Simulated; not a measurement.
# S4CrAlCd, r2SCAN: a self-consistent calculation at fixed positions

Program: an electronic-structure code (development build), plane waves with its own PAW datasets. The cell is a known structure type with other elements put in, at an estimated volume. It was generated, and needn't be a real material.

## Input

Lengths are in Å, energies in eV and positions fractional. Keys for the starting density, mixing and convergence are left out.

```yaml
crystal:
  lattice:
    - [3.824107, 0.0, 0.0]
    - [-1.912053, 3.311774, 0.0]
    - [0.0, 0.0, 12.429567]
  atoms:
    - { symbol: S, position: [0.0, 0.0, 0.342] }
    - { symbol: S, position: [0.3333, 0.6667, 0.102] }
    - { symbol: Cr, position: [0.3333, 0.6667, 0.286] }
    - { symbol: Al, position: [0.3333, 0.6667, 0.804] }
    - { symbol: Cd, position: [0.0, 0.0, 0.537] }
    - { symbol: S, position: [0.6667, 0.3333, 0.923] }
    - { symbol: S, position: [0.3333, 0.6667, 0.611] }
kpoints:
  mp_grid: { grid: [5, 5, 2], shift: [0.0, 0.0, 0.0] }
magnetization:
  spin_polarized: true
  magnetic_field: 2.26
scf:
  occupations: { method: fermi_dirac }
hamiltonian:
  pseudopotentials: { kind: paw }
  xc: r2scan
basis:
  ecutwfc: 500
```

## Result

- Free energy: -15816.8604 eV per cell, -2259.5515 eV per atom (its zero depends on the PAW datasets)
- Energy extrapolated to zero smearing: -15816.8156 eV per cell
- Valence electrons: 61
- k-points at the start of the run: 18
- Spin: collinear
- Total spin moment of the cell: about 3.0 μB

Electrons near each atom are the smooth valence density's integral over a sphere (radii in Å: S 1.32, Cr 1.40, Al 1.40, Cd 1.40). The spheres may overlap, only waves up to 11 Å⁻¹ are summed, and the values aren't ionic charges. The spin moments are the program's own, from other spheres that don't overlap.

| Atom | Electrons | Spin moment, μB |
|---|---|---|
| S 1 | 5.60 | -0.06 |
| S 2 | 5.07 | -0.48 |
| Cr 3 | 13.39 | 3.00 |
| Al 4 | 1.72 | 0.03 |
| Cd 5 | 19.02 | 0.01 |
| S 6 | 5.05 | -0.01 |
| S 7 | 5.59 | 0.01 |

Long-wave Fourier components of the smooth valence density, as its integral over the cell times exp(-iG·r), in electrons:

| h k l | d, Å | Re | Im |
|---|---|---|---|
| 0 0 1 | 12.430 | -18.8 | -8.18 |
| 0 0 2 | 6.215 | 6.40 | -2.46 |
| 0 0 3 | 4.143 | -1.40 | 21.2 |
| 0 1 0 | 3.312 | 7.57 | 11.8 |
| 1 0 0 | 3.312 | 7.57 | -11.8 |
| 1 -1 0 | 3.312 | 7.56 | 11.8 |
| 0 1 1 | 3.200 | -6.67 | 0.57 |
| 0 1 -1 | 3.200 | -24.3 | -8.36 |
| 1 0 1 | 3.200 | -24.3 | 8.36 |
| 1 0 -1 | 3.200 | -6.67 | -0.57 |
| 1 -1 1 | 3.200 | -6.67 | 0.58 |
| 1 -1 -1 | 3.200 | -24.3 | -8.37 |
| 0 0 4 | 3.107 | 6.01 | -20.9 |
| 0 1 2 | 2.923 | 16.2 | -11.9 |

This state isn't known to be the ground state.
